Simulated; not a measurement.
# LaGe2Au2, r2SCAN: a self-consistent calculation at fixed positions

Program: an electronic-structure code (development build), plane waves with its own PAW datasets. The cell is a known structure type with other elements put in, at an estimated volume. It was generated, and needn't be a real material.

## Input

Lengths are in Å, energies in eV and positions fractional. Keys for the starting density, mixing and convergence are left out.

```yaml
crystal:
  lattice:
    - [0.0, 4.441217, 0.0]
    - [4.441217, 0.0, 0.0]
    - [2.220609, 2.220609, -5.212312]
  atoms:
    - { symbol: La, position: [0.0, 0.0, 0.0] }
    - { symbol: Ge, position: [0.39, 0.39, 0.22] }
    - { symbol: Ge, position: [0.61, 0.61, 0.78] }
    - { symbol: Au, position: [0.75, 0.25, 0.5] }
    - { symbol: Au, position: [0.25, 0.75, 0.5] }
kpoints:
  mp_grid: { grid: [5, 5, 4], shift: [0.5, 0.5, 0.5] }
magnetization:
  spin_polarized: false
scf:
  occupations: { method: fermi_dirac }
  lower_state_search: "off"
hamiltonian:
  pseudopotentials: { kind: paw }
  xc: r2scan
basis:
  ecutwfc: 500
```

## Result

- Free energy: -41200.6208 eV per cell, -8240.1242 eV per atom (its zero depends on the PAW datasets)
- Energy extrapolated to zero smearing: -41200.6016 eV per cell
- Valence electrons: 77
- k-points at the start of the run: 30
- Spin: not polarised

Electrons near each atom are the smooth valence density's integral over a sphere (radii in Å: La 1.40, Ge 1.40, Au 1.40). The spheres may overlap, only waves up to 11 Å⁻¹ are summed, and the values aren't ionic charges.

| Atom | Electrons |
|---|---|
| La 1 | 8.14 |
| Ge 2 | 13.20 |
| Ge 3 | 13.20 |
| Au 4 | 17.98 |
| Au 5 | 17.98 |

Long-wave Fourier components of the smooth valence density, as its integral over the cell times exp(-iG·r), in electrons:

| h k l | d, Å | Re | Im |
|---|---|---|---|
| 0 0 1 | 5.212 | -20.0 | 0.00 |
| 0 1 0 | 4.086 | -11.3 | 0.00 |
| 1 0 0 | 4.086 | -11.3 | 0.00 |
| 0 1 1 | 4.086 | -11.3 | 0.00 |
| 1 0 1 | 4.086 | -11.3 | 0.00 |
| 1 -1 0 | 3.140 | -0.39 | 0.00 |
| 1 1 1 | 3.140 | -0.38 | 0.00 |
| 0 1 2 | 2.737 | 12.1 | 0.00 |
| 0 1 -1 | 2.737 | 12.1 | 0.00 |
| 1 0 2 | 2.737 | 12.1 | 0.00 |
| 1 0 -1 | 2.737 | 12.1 | 0.00 |
| 1 1 0 | 2.690 | 27.7 | 0.00 |
| 1 1 2 | 2.690 | 27.7 | 0.00 |
| 1 -1 1 | 2.690 | 27.7 | 0.00 |

This state isn't known to be the ground state.
